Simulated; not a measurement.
# N3Ca3B, a composed functional: a self-consistent calculation at fixed positions

Program: an electronic-structure code (development build), plane waves with its own PAW datasets. The cell matches entry 1511018 of the Crystallography Open Database, at 1.034 times its volume per atom.

## Input

Lengths are in Å, energies in eV and positions fractional. Keys for the starting density, mixing and convergence are left out.

```yaml
crystal:
  lattice:
    - [3.588651, 0.0, 0.0]
    - [0.0, 3.588651, 0.0]
    - [0.0, 0.0, 8.304431]
  atoms:
    - { symbol: "N", position: [0.0, 0.0, 0.3354] }
    - { symbol: "N", position: [0.0, 0.0, 0.6646] }
    - { symbol: Ca, position: [0.5, 0.5, 0.2778] }
    - { symbol: Ca, position: [0.5, 0.5, 0.7222] }
    - { symbol: "N", position: [0.5, 0.5, 0.0] }
    - { symbol: Ca, position: [0.0, 0.0, 0.0] }
    - { symbol: B, position: [0.0, 0.0, 0.5] }
kpoints:
  mp_grid: { grid: [5, 5, 2], shift: [0.5, 0.5, 0.5] }
magnetization:
  spin_polarized: false
scf:
  occupations: { method: gaussian, width: 0.2457 }
  lower_state_search: "off"
hamiltonian:
  pseudopotentials: { kind: paw }
  xc: { exchange: r2scan, correlation: pbe }
basis:
  ecutwfc: 500
```

## Result

- Free energy: -6785.2199 eV per cell, -969.3171 eV per atom (its zero depends on the PAW datasets)
- Energy extrapolated to zero smearing: -6785.2199 eV per cell
- Valence electrons: 48
- k-points at the start of the run: 6
- Spin: not polarised

Electrons near each atom are the smooth valence density's integral over a sphere (radii in Å: N 1.02, Ca 1.40, B 1.15). The spheres may overlap, only waves up to 11 Å⁻¹ are summed, and the values aren't ionic charges.

| Atom | Electrons |
|---|---|
| N 1 | 5.09 |
| N 2 | 5.09 |
| Ca 3 | 8.56 |
| Ca 4 | 8.56 |
| N 5 | 4.79 |
| Ca 6 | 8.52 |
| B 7 | 4.24 |

Long-wave Fourier components of the smooth valence density, as its integral over the cell times exp(-iG·r), in electrons:

| h k l | d, Å | Re | Im |
|---|---|---|---|
| 0 0 1 | 8.304 | 3.34 | 0.00 |
| 0 0 2 | 4.152 | -3.99 | 0.00 |
| 0 1 0 | 3.589 | -0.93 | 0.00 |
| 1 0 0 | 3.589 | -0.93 | 0.00 |
| 0 1 1 | 3.294 | -1.13 | 0.00 |
| 0 1 -1 | 3.294 | -1.13 | 0.00 |
| 1 0 1 | 3.294 | -1.13 | 0.00 |
| 1 0 -1 | 3.294 | -1.13 | 0.00 |
| 0 0 3 | 2.768 | 19.8 | 0.00 |
| 0 1 2 | 2.715 | 9.67 | 0.00 |
| 0 1 -2 | 2.715 | 9.67 | 0.00 |
| 1 0 2 | 2.715 | 9.67 | 0.00 |
| 1 0 -2 | 2.715 | 9.67 | 0.00 |
| 1 1 0 | 2.538 | 24.4 | 0.00 |

This state isn't known to be the ground state.
